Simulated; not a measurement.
# Nb2Mn6, PBE +U: a self-consistent calculation at fixed positions

Program: an electronic-structure code (development build), plane waves with its own PAW datasets. The cell is a known structure type with other elements put in, at an estimated volume. It was generated, and needn't be a real material.

## Input

Lengths are in Å, energies in eV and positions fractional. Keys for the starting density, mixing and convergence are left out.

```yaml
crystal:
  lattice:
    - [1.919856, 5.759567, -3.94885]
    - [3.839711, 0.0, 0.0]
    - [-1.919856, 1.919855, 3.94885]
  atoms:
    - { symbol: Nb, position: [0.0, 0.0, 0.0], spin: 1.0 }
    - { symbol: Nb, position: [0.5, 0.0, 0.5], spin: 1.0 }
    - { symbol: Mn, position: [0.125, 0.25, 0.625], spin: 4.5 }
    - { symbol: Mn, position: [0.625, 0.25, 0.125], spin: 4.5 }
    - { symbol: Mn, position: [0.375, 0.75, 0.875], spin: 4.5 }
    - { symbol: Mn, position: [0.875, 0.75, 0.375], spin: 4.5 }
    - { symbol: Mn, position: [0.25, 0.5, 0.25], spin: 4.5 }
    - { symbol: Mn, position: [0.75, 0.5, 0.75], spin: 4.5 }
kpoints:
  mp_grid: { grid: [3, 5, 4], shift: [0.5, 0.5, 0.5] }
magnetization:
  spin_polarized: true
scf:
  occupations: { method: fermi_dirac }
hamiltonian:
  pseudopotentials: { kind: paw }
  xc: pbe
  hubbard:
    sites: [{ species: Mn, l: d, u_eff: 2.2 }]
    projectors: all-electron-ortho-atomic
basis:
  ecutwfc: 420
```

## Result

- Free energy: -32487.3929 eV per cell, -4060.9241 eV per atom (its zero depends on the PAW datasets)
- Energy extrapolated to zero smearing: -32487.2703 eV per cell
- Valence electrons: 116
- k-points at the start of the run: 30
- Spin: collinear
- Total spin moment of the cell: about 18.9 μB

Electrons near each atom are the smooth valence density's integral over a sphere (radii in Å: Nb 1.40, Mn 1.40). The spheres may overlap, only waves up to 11 Å⁻¹ are summed, and the values aren't ionic charges. The spin moments are the program's own, from other spheres that don't overlap.

| Atom | Electrons | Spin moment, μB |
|---|---|---|
| Nb 1 | 11.52 | -0.93 |
| Nb 2 | 11.52 | -0.93 |
| Mn 3 | 14.55 | 3.50 |
| Mn 4 | 14.55 | 3.50 |
| Mn 5 | 14.55 | 3.50 |
| Mn 6 | 14.55 | 3.50 |
| Mn 7 | 14.57 | 3.47 |
| Mn 8 | 14.57 | 3.47 |

Long-wave Fourier components of the smooth valence density, as its integral over the cell times exp(-iG·r), in electrons:

| h k l | d, Å | Re | Im |
|---|---|---|---|
| 1 0 -1 | 3.949 | -6.38 | 0.00 |
| 2 0 0 | 3.453 | -6.81 | 0.00 |
| 0 1 0 | 3.453 | -6.81 | 0.00 |
| 1 1 -1 | 3.453 | -6.81 | 0.00 |
| 1 0 1 | 3.453 | -6.81 | 0.00 |
| 1 -1 1 | 2.715 | -7.42 | 0.00 |
| 2 1 0 | 2.715 | -7.42 | 0.00 |
| 2 -1 0 | 2.237 | 58.9 | 0.00 |
| 3 1 -1 | 2.237 | 58.9 | 0.00 |
| 0 1 -2 | 2.237 | 58.9 | 0.00 |
| 1 1 1 | 2.237 | 58.9 | 0.00 |
| 3 0 -1 | 2.171 | -7.66 | 0.00 |
| 2 1 -2 | 2.171 | -7.66 | 0.00 |
| 1 -1 -1 | 2.171 | -7.66 | 0.00 |

This state isn't known to be the ground state.
